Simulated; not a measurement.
# Ga2Hf4, r2SCAN: a self-consistent calculation at fixed positions

Program: an electronic-structure code (development build), plane waves with its own PAW datasets. The cell matches entry 1524524 of the Crystallography Open Database, at 1.008 times its volume per atom.

## Input

Lengths are in Å, energies in eV and positions fractional. Keys for the starting density, mixing and convergence are left out.

```yaml
crystal:
  lattice:
    - [-3.35422888, 3.35422888, 2.65430309]
    - [3.35422888, -3.35422888, 2.65430309]
    - [3.35422888, 3.35422888, -2.65430309]
  atoms:
    - { symbol: Ga, position: [0.25, 0.25, 0.0] }
    - { symbol: Ga, position: [0.75, 0.75, 0.0] }
    - { symbol: Hf, position: [0.66, 0.16, 0.82] }
    - { symbol: Hf, position: [0.16, 0.34, 0.5] }
    - { symbol: Hf, position: [0.34, 0.84, 0.18] }
    - { symbol: Hf, position: [0.84, 0.66, 0.5] }
kpoints:
  mp_grid: { grid: [4, 4, 4], shift: [0.0, 0.0, 0.0] }
magnetization:
  spin_polarized: false
scf:
  occupations: { method: fermi_dirac }
  lower_state_search: "off"
hamiltonian:
  pseudopotentials: { kind: paw }
  xc: r2scan
basis:
  ecutwfc: 500
```

## Result

- Free energy: -70515.5815 eV per cell, -11752.5969 eV per atom (its zero depends on the PAW datasets)
- Energy extrapolated to zero smearing: -70515.4911 eV per cell
- Valence electrons: 130
- k-points at the start of the run: 13
- Spin: not polarised

Electrons near each atom are the smooth valence density's integral over a sphere (radii in Å: Ga 1.40, Hf 1.40). The spheres may overlap, only waves up to 11 Å⁻¹ are summed, and the values aren't ionic charges.

| Atom | Electrons |
|---|---|
| Ga 1 | 12.54 |
| Ga 2 | 12.54 |
| Hf 3 | 23.85 |
| Hf 4 | 23.85 |
| Hf 5 | 23.85 |
| Hf 6 | 23.85 |

Long-wave Fourier components of the smooth valence density, as its integral over the cell times exp(-iG·r), in electrons:

| h k l | d, Å | Re | Im |
|---|---|---|---|
| 0 0 1 | 4.744 | -2.84 | 0.00 |
| 1 -1 0 | 4.744 | -2.84 | 0.00 |
| 1 -1 1 | 3.354 | -12.3 | 0.00 |
| 1 -1 -1 | 3.354 | -12.3 | 0.00 |
| 1 1 -1 | 2.654 | 46.3 | 0.00 |
| 0 1 1 | 2.612 | 47.8 | 0.00 |
| 0 1 -2 | 2.612 | -47.8 | 0.00 |
| 1 0 1 | 2.612 | -47.8 | 0.00 |
| 1 0 -2 | 2.612 | 47.8 | 0.00 |
| 1 -2 0 | 2.612 | -47.8 | 0.00 |
| 1 -2 1 | 2.612 | 47.8 | 0.00 |
| 2 -1 0 | 2.612 | 47.8 | 0.00 |
| 2 -1 -1 | 2.612 | -47.8 | 0.00 |
| 0 0 2 | 2.372 | 26.1 | 0.00 |

This state isn't known to be the ground state.
